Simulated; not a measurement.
# Sb2In2Cl2, a composed functional: a self-consistent calculation at fixed positions

Program: an electronic-structure code (development build), plane waves with its own PAW datasets. The cell is a known structure type with other elements put in, at an estimated volume. It was generated, and needn't be a real material.

## Input

Lengths are in Å, energies in eV and positions fractional. Keys for the starting density, mixing and convergence are left out.

```yaml
crystal:
  lattice:
    - [4.220604, 0.0, 0.0]
    - [0.0, 4.220604, 0.0]
    - [0.0, 0.0, 8.851687]
  atoms:
    - { symbol: Sb, position: [0.0, 0.0, 0.0] }
    - { symbol: Sb, position: [0.5, 0.5, 0.0] }
    - { symbol: In, position: [0.0, 0.5, 0.6289] }
    - { symbol: In, position: [0.5, 0.0, 0.3711] }
    - { symbol: Cl, position: [0.0, 0.5, 0.2685] }
    - { symbol: Cl, position: [0.5, 0.0, 0.7315] }
kpoints:
  mp_grid: { grid: [4, 4, 2], shift: [0.0, 0.0, 0.5] }
magnetization:
  spin_polarized: false
scf:
  occupations: { method: fermi_dirac }
  lower_state_search: "off"
hamiltonian:
  pseudopotentials: { kind: paw }
  xc: { exchange: { rpbe: 0.57, rpw86: 0.43 }, correlation: lda }
basis:
  ecutwfc: 420
```

## Result

- Free energy: -26710.1255 eV per cell, -4451.6876 eV per atom (its zero depends on the PAW datasets)
- Energy extrapolated to zero smearing: -26710.0643 eV per cell
- Valence electrons: 70
- k-points at the start of the run: 6
- Spin: not polarised

Electrons near each atom are the smooth valence density's integral over a sphere (radii in Å: Sb 1.40, In 1.40, Cl 1.28). The spheres may overlap, only waves up to 11 Å⁻¹ are summed, and the values aren't ionic charges.

| Atom | Electrons |
|---|---|
| Sb 1 | 13.09 |
| Sb 2 | 13.09 |
| In 3 | 11.31 |
| In 4 | 11.31 |
| Cl 5 | 6.26 |
| Cl 6 | 6.26 |

Long-wave Fourier components of the smooth valence density, as its integral over the cell times exp(-iG·r), in electrons:

| h k l | d, Å | Re | Im |
|---|---|---|---|
| 0 0 1 | 8.852 | 9.83 | 0.00 |
| 0 0 2 | 4.426 | 11.9 | 0.00 |
| 0 1 1 | 3.810 | 0.00 | -3.81 |
| 0 1 -1 | 3.810 | 0.00 | 3.81 |
| 1 0 1 | 3.810 | 0.00 | 3.81 |
| 1 0 -1 | 3.810 | 0.00 | -3.81 |
| 0 1 2 | 3.054 | 0.00 | 13.5 |
| 0 1 -2 | 3.054 | 0.00 | -13.5 |
| 1 0 2 | 3.054 | 0.00 | -13.5 |
| 1 0 -2 | 3.054 | 0.00 | 13.5 |
| 1 1 0 | 2.984 | -4.65 | 0.00 |
| 1 -1 0 | 2.984 | -4.65 | 0.00 |
| 0 0 3 | 2.951 | 31.4 | 0.00 |
| 1 1 1 | 2.828 | 27.6 | 0.00 |

This state isn't known to be the ground state.
